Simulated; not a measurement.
# Au4Lu2, PBE: a self-consistent calculation at fixed positions

Program: an electronic-structure code (development build), plane waves with its own PAW datasets. The cell is a known structure type with other elements put in, then strained and with its atoms displaced. It was generated, and needn't be a real material.

## Input

Lengths are in Å, energies in eV and positions fractional. Keys for the starting density, mixing and convergence are left out.

```yaml
crystal:
  lattice:
    - [0.007086, 3.849118, 3.857665]
    - [3.841991, 0.019924, 3.844827]
    - [3.840326, 3.834615, 0.021589]
  atoms:
    - { symbol: Au, position: [0.645504, 0.60298, 0.661391] }
    - { symbol: Au, position: [0.132917, 0.6628, 0.627876] }
    - { symbol: Au, position: [0.664271, 0.639509, 0.110951] }
    - { symbol: Au, position: [0.583703, 0.096827, 0.625332] }
    - { symbol: Lu, position: [0.991988, 0.032829, 0.033763] }
    - { symbol: Lu, position: [0.292, 0.2334, 0.255805] }
kpoints:
  mp_grid: { grid: [4, 4, 4], shift: [0.5, 0.0, 0.5] }
magnetization:
  spin_polarized: false
scf:
  occupations: { method: fermi_dirac }
  lower_state_search: "off"
hamiltonian:
  pseudopotentials: { kind: paw }
  xc: pbe
basis:
  ecutwfc: 420
```

## Result

- Free energy: -82063.8270 eV per cell, -13677.3045 eV per atom (its zero depends on the PAW datasets)
- Energy extrapolated to zero smearing: -82063.7530 eV per cell
- Valence electrons: 126
- k-points at the start of the run: 32
- Spin: not polarised

Electrons near each atom are the smooth valence density's integral over a sphere (radii in Å: Au 1.40, Lu 1.40). The spheres may overlap, only waves up to 11 Å⁻¹ are summed, and the values aren't ionic charges.

| Atom | Electrons |
|---|---|
| Au 1 | 18.16 |
| Au 2 | 18.08 |
| Au 3 | 18.13 |
| Au 4 | 18.21 |
| Lu 5 | 22.93 |
| Lu 6 | 22.92 |

Long-wave Fourier components of the smooth valence density, as its integral over the cell times exp(-iG·r), in electrons:

| h k l | d, Å | Re | Im |
|---|---|---|---|
| 1 1 1 | 4.449 | 4.35 | -7.98 |
| 1 0 0 | 4.438 | -4.73 | 2.49 |
| 0 1 0 | 4.418 | 5.08 | 0.25 |
| 0 0 1 | 4.416 | 1.79 | -0.21 |
| 1 1 0 | 3.840 | -6.42 | -1.04 |
| 0 1 1 | 3.838 | -8.82 | -8.94 |
| 1 0 1 | 3.832 | 2.49 | 3.80 |
| 2 1 1 | 2.725 | 27.2 | -3.08 |
| 1 2 1 | 2.718 | 29.4 | -24.6 |
| 1 1 2 | 2.713 | 28.7 | -5.09 |
| 1 0 -1 | 2.712 | 31.3 | 8.19 |
| 1 -1 0 | 2.710 | 30.2 | -9.11 |
| 0 1 -1 | 2.700 | 31.2 | 3.87 |
| 2 2 1 | 2.323 | 20.9 | -27.3 |

This state isn't known to be the ground state.
